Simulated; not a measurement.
# Cr2Tb2O6, r2SCAN: a self-consistent calculation at fixed positions

Program: an electronic-structure code (development build), plane waves with its own PAW datasets. The cell is a known structure type with other elements put in, at an estimated volume. It was generated, and needn't be a real material.

## Input

Lengths are in Å, energies in eV and positions fractional. Keys for the starting density, mixing and convergence are left out.

```yaml
crystal:
  lattice:
    - [3.10737976, 0.0, 0.0]
    - [1.55368938, -4.89516382, 0.0]
    - [0.0, 0.0, -7.23152705]
  atoms:
    - { symbol: Cr, position: [0.25019, 0.49962, 0.75] }
    - { symbol: Cr, position: [0.74981, 0.50038, 0.25] }
    - { symbol: Tb, position: [0.0, 0.0, 0.0] }
    - { symbol: Tb, position: [0.0, 0.0, 0.5] }
    - { symbol: O, position: [0.92539, 0.14922, 0.75] }
    - { symbol: O, position: [0.07461, 0.85078, 0.25] }
    - { symbol: O, position: [0.62679, 0.74642, 0.94954] }
    - { symbol: O, position: [0.37321, 0.25358, 0.44954] }
    - { symbol: O, position: [0.37321, 0.25358, 0.05046] }
    - { symbol: O, position: [0.62679, 0.74642, 0.55046] }
kpoints:
  mp_grid: { grid: [6, 4, 3], shift: [0.0, 0.0, 0.0] }
magnetization:
  spin_polarized: true
scf:
  occupations: { method: cold, width: 0.1862 }
hamiltonian:
  pseudopotentials: { kind: paw }
  xc: r2scan
basis:
  ecutwfc: 500
```

## Result

- Free energy: -30094.3781 eV per cell, -3009.4378 eV per atom (its zero depends on the PAW datasets)
- Energy extrapolated to zero smearing: -30094.3921 eV per cell
- Valence electrons: 102
- k-points at the start of the run: 28
- Spin: collinear
- Total spin moment of the cell: about 6.0 μB

Electrons near each atom are the smooth valence density's integral over a sphere (radii in Å: Cr 1.40, Tb 1.40, O 0.95). The spheres may overlap, only waves up to 11 Å⁻¹ are summed, and the values aren't ionic charges. The spin moments are the program's own, from other spheres that don't overlap.

| Atom | Electrons | Spin moment, μB |
|---|---|---|
| Cr 1 | 12.76 | -3.33 |
| Cr 2 | 12.76 | -3.33 |
| Tb 3 | 18.05 | 6.29 |
| Tb 4 | 18.05 | 6.29 |
| O 5 | 5.91 | 0.14 |
| O 6 | 5.91 | 0.14 |
| O 7 | 5.83 | 0.07 |
| O 8 | 5.83 | 0.07 |
| O 9 | 5.83 | 0.07 |
| O 10 | 5.83 | 0.07 |

Long-wave Fourier components of the smooth valence density, as the integral over the cell of the density times exp(-iG·r), in electrons:

| h k l | d, Å | Re | Im |
|---|---|---|---|
| 0 1 0 | 4.895 | 13.0 | 0.00 |
| 0 1 1 | 4.054 | 1.95 | 0.00 |
| 0 1 -1 | 4.054 | -1.95 | 0.00 |
| 0 0 2 | 3.616 | 11.7 | 0.00 |
| 1 0 0 | 2.962 | 18.0 | 0.00 |
| 1 1 0 | 2.962 | 18.0 | 0.00 |
| 0 1 2 | 2.908 | 35.0 | 0.00 |
| 0 1 -2 | 2.908 | 35.0 | 0.00 |
| 1 0 1 | 2.741 | 9.95 | 0.00 |
| 1 0 -1 | 2.741 | -9.95 | 0.00 |
| 1 1 1 | 2.741 | -9.95 | 0.00 |
| 1 1 -1 | 2.741 | 9.95 | 0.00 |
| 0 2 0 | 2.448 | 17.6 | 0.00 |
| 0 2 1 | 2.318 | 7.16 | 0.00 |

This state isn't known to be the ground state. An open f shell has many self-consistent states, and a run often ends in a higher one.
